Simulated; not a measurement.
# Ba2Ir4, r2SCAN with spin-orbit coupling: a self-consistent calculation at fixed positions

Program: an electronic-structure code (development build), plane waves with its own PAW datasets. The cell is a known structure type with other elements put in, at an estimated volume. It was generated, and needn't be a real material.

## Input

Lengths are in Å, energies in eV and positions fractional. Keys for the starting density, mixing and convergence are left out.

```yaml
crystal:
  lattice:
    - [0.0, 4.02236, 4.02236]
    - [4.02236, 0.0, 4.02236]
    - [4.02236, 4.02236, 0.0]
  atoms:
    - { symbol: Ba, position: [0.0, 0.0, 0.0] }
    - { symbol: Ba, position: [0.25, 0.25, 0.25] }
    - { symbol: Ir, position: [0.625, 0.625, 0.625] }
    - { symbol: Ir, position: [0.125, 0.625, 0.625] }
    - { symbol: Ir, position: [0.625, 0.625, 0.125] }
    - { symbol: Ir, position: [0.625, 0.125, 0.625] }
kpoints:
  mp_grid: { grid: [4, 4, 4], shift: [0.0, 0.0, 0.0] }
magnetization:
  noncollinear: true
  spin_orbit: true
scf:
  occupations: { method: fermi_dirac }
hamiltonian:
  pseudopotentials: { kind: paw_fr }
  xc: r2scan
basis:
  ecutwfc: 500
```

## Result

- Free energy: -59598.3074 eV per cell, -9933.0512 eV per atom (its zero depends on the PAW datasets)
- Energy extrapolated to zero smearing: -59598.1962 eV per cell
- Valence electrons: 88
- k-points at the start of the run: 8
- Spin: spinor wavefunctions, with every site's spin moment under 0.01 μB

Electrons near each atom are the smooth valence density's integral over a sphere (radii in Å: Ba 1.40, Ir 1.40). The spheres may overlap, only waves up to 11 Å⁻¹ are summed, and the values aren't ionic charges.

| Atom | Electrons |
|---|---|
| Ba 1 | 7.50 |
| Ba 2 | 7.50 |
| Ir 3 | 15.84 |
| Ir 4 | 15.84 |
| Ir 5 | 15.84 |
| Ir 6 | 15.84 |

Long-wave Fourier components of the smooth valence density, as its integral over the cell times exp(-iG·r), in electrons:

| h k l | d, Å | Re | Im |
|---|---|---|---|
| 0 0 1 | 4.645 | -12.9 | 12.9 |
| 0 1 0 | 4.645 | -12.9 | 12.9 |
| 1 0 0 | 4.645 | -12.9 | 12.9 |
| 1 1 1 | 4.645 | -12.9 | -12.9 |
| 0 1 -1 | 2.844 | 5.91 | 0.00 |
| 1 0 -1 | 2.844 | 5.91 | 0.00 |
| 1 1 2 | 2.844 | 5.91 | 0.00 |
| 1 2 1 | 2.844 | 5.91 | 0.00 |
| 1 -1 0 | 2.844 | 5.91 | 0.00 |
| 2 1 1 | 2.844 | 5.91 | 0.00 |
| 0 1 2 | 2.426 | 13.1 | 13.1 |
| 0 2 1 | 2.426 | 13.1 | 13.1 |
| 1 0 2 | 2.426 | 13.1 | 13.1 |
| 1 1 -1 | 2.426 | 13.1 | -13.1 |

This state isn't known to be the ground state.
